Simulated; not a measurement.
# Se2ErRb, PBE: a self-consistent calculation at fixed positions

Program: an electronic-structure code (development build), plane waves with its own PAW datasets. The cell is a known structure type with other elements put in, then strained and with its atoms displaced. It was generated, and needn't be a real material.

## Input

Lengths are in Å, energies in eV and positions fractional. Keys for the starting density, mixing and convergence are left out.

```yaml
crystal:
  lattice:
    - [2.11939, 3.668862, -0.000522]
    - [-2.101507, 3.658537, 0.000617]
    - [-2.109613, 1.216171, 7.942449]
  atoms:
    - { symbol: Se, position: [0.213724, 0.551467, 0.702404] }
    - { symbol: Se, position: [0.751471, 0.463083, 0.304095] }
    - { symbol: Er, position: [0.498863, 0.007595, 0.499591] }
    - { symbol: Rb, position: [0.991679, 0.998964, 0.993577] }
kpoints:
  mp_grid: { grid: [5, 5, 3], shift: [0.0, 0.5, 0.0] }
magnetization:
  spin_polarized: false
scf:
  occupations: { method: gaussian, width: 0.0788 }
  lower_state_search: "off"
hamiltonian:
  pseudopotentials: { kind: paw }
  xc: pbe
basis:
  ecutwfc: 420
```

## Result

- Free energy: -26297.4369 eV per cell, -6574.3592 eV per atom (its zero depends on the PAW datasets)
- Energy extrapolated to zero smearing: -26297.3870 eV per cell
- Valence electrons: 63
- k-points at the start of the run: 38
- Spin: not polarised

Electrons near each atom are the smooth valence density's integral over a sphere (radii in Å: Se 1.40, Er 1.40, Rb 1.40). The spheres may overlap, only waves up to 11 Å⁻¹ are summed, and the values aren't ionic charges.

| Atom | Electrons |
|---|---|
| Se 1 | 15.06 |
| Se 2 | 15.07 |
| Er 3 | 19.89 |
| Rb 4 | 7.46 |

Long-wave Fourier components of the smooth valence density, as its integral over the cell times exp(-iG·r), in electrons:

| h k l | d, Å | Re | Im |
|---|---|---|---|
| 0 0 1 | 7.942 | -22.1 | 0.46 |
| 0 0 2 | 3.971 | 1.82 | 1.37 |
| 1 0 0 | 3.622 | -8.08 | 0.47 |
| 1 1 0 | 3.621 | -7.07 | 1.21 |
| 0 1 1 | 3.608 | -9.91 | 0.90 |
| 1 0 -1 | 3.504 | -2.48 | -2.92 |
| 1 1 1 | 3.502 | -2.87 | -1.14 |
| 0 1 0 | 3.489 | -2.24 | 0.33 |
| 1 0 1 | 3.121 | 39.5 | 2.35 |
| 1 1 -1 | 3.121 | 39.1 | 1.12 |
| 0 1 2 | 3.113 | 40.1 | -2.07 |
| 1 0 -2 | 2.906 | 0.28 | 1.47 |
| 1 1 2 | 2.905 | -0.39 | 1.29 |
| 0 1 -1 | 2.897 | 1.80 | 0.28 |

This state isn't known to be the ground state.
